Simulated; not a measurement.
# H8N2F2, r2SCAN: a self-consistent calculation at fixed positions

Program: an electronic-structure code (development build), plane waves with its own PAW datasets. The cell is a crystal's, with a point defect. It was generated, and needn't be a real material.

## Input

Lengths are in Å, energies in eV and positions fractional. Keys for the starting density, mixing and convergence are left out.

```yaml
crystal:
  lattice:
    - [2.277818, 3.773489, -0.001487]
    - [-2.236218, 3.749471, 0.064881]
    - [-0.107103, 0.059066, 7.117034]
  atoms:
    - { symbol: H, position: [0.468179, 0.090587, 0.410318] }
    - { symbol: "N", position: [0.920658, 0.557983, 0.938737] }
    - { symbol: H, position: [0.42542, 0.453878, 0.423126] }
    - { symbol: H, position: [0.530611, 0.890609, 0.943847] }
    - { symbol: H, position: [0.065015, 0.471397, 0.441549] }
    - { symbol: H, position: [0.539806, 0.551839, 0.925639] }
    - { symbol: H, position: [0.336869, 0.349943, 0.222027] }
    - { symbol: H, position: [0.665233, 0.658317, 0.708288] }
    - { symbol: F, position: [0.343402, 0.324266, 0.998043] }
    - { symbol: F, position: [0.656955, 0.661068, 0.508026] }
    - { symbol: "N", position: [0.313546, 0.326607, 0.388765] }
    - { symbol: H, position: [0.637978, 0.664062, 0.868422] }
kpoints:
  mp_grid: { grid: [5, 5, 3], shift: [0.0, 0.5, 0.0] }
magnetization:
  spin_polarized: false
scf:
  occupations: { method: fermi_dirac }
  lower_state_search: "off"
hamiltonian:
  pseudopotentials: { kind: paw }
  xc: r2scan
basis:
  ecutwfc: 500
```

## Result

- Free energy: -2509.0202 eV per cell, -209.0850 eV per atom (its zero depends on the PAW datasets)
- Energy extrapolated to zero smearing: -2509.0202 eV per cell
- Valence electrons: 32
- k-points at the start of the run: 38
- Spin: not polarised

Electrons near each atom are the smooth valence density's integral over a sphere (radii in Å: H 0.66, N 1.02, F 0.96). The spheres may overlap, only waves up to 11 Å⁻¹ are summed, and the values aren't ionic charges.

| Atom | Electrons |
|---|---|
| H 1 | 1.11 |
| N 2 | 4.56 |
| H 3 | 1.13 |
| H 4 | 0.54 |
| H 5 | 0.88 |
| H 6 | 0.60 |
| H 7 | 0.68 |
| H 8 | 0.49 |
| F 9 | 6.68 |
| F 10 | 6.70 |
| N 11 | 5.73 |
| H 12 | 0.94 |

Long-wave Fourier components of the smooth valence density, as its integral over the cell times exp(-iG·r), in electrons:

| h k l | d, Å | Re | Im |
|---|---|---|---|
| 0 0 1 | 7.114 | 0.68 | -0.58 |
| 1 0 0 | 3.889 | -7.87 | -1.40 |
| 0 1 0 | 3.850 | -13.4 | -1.77 |
| 1 1 0 | 3.761 | -13.4 | 1.67 |
| 0 0 2 | 3.557 | 15.9 | 8.56 |
| 1 0 -1 | 3.437 | 8.19 | -5.83 |
| 0 1 1 | 3.436 | -5.66 | -5.40 |
| 1 0 1 | 3.388 | -1.65 | -2.59 |
| 1 1 1 | 3.348 | 2.91 | 6.28 |
| 0 1 -1 | 3.339 | 3.83 | -4.60 |
| 1 1 -1 | 3.302 | -5.66 | 5.81 |
| 0 1 2 | 2.658 | -4.75 | -3.52 |
| 1 0 -2 | 2.647 | -6.69 | 1.13 |
| 1 1 2 | 2.606 | -9.19 | -4.32 |

This state isn't known to be the ground state.
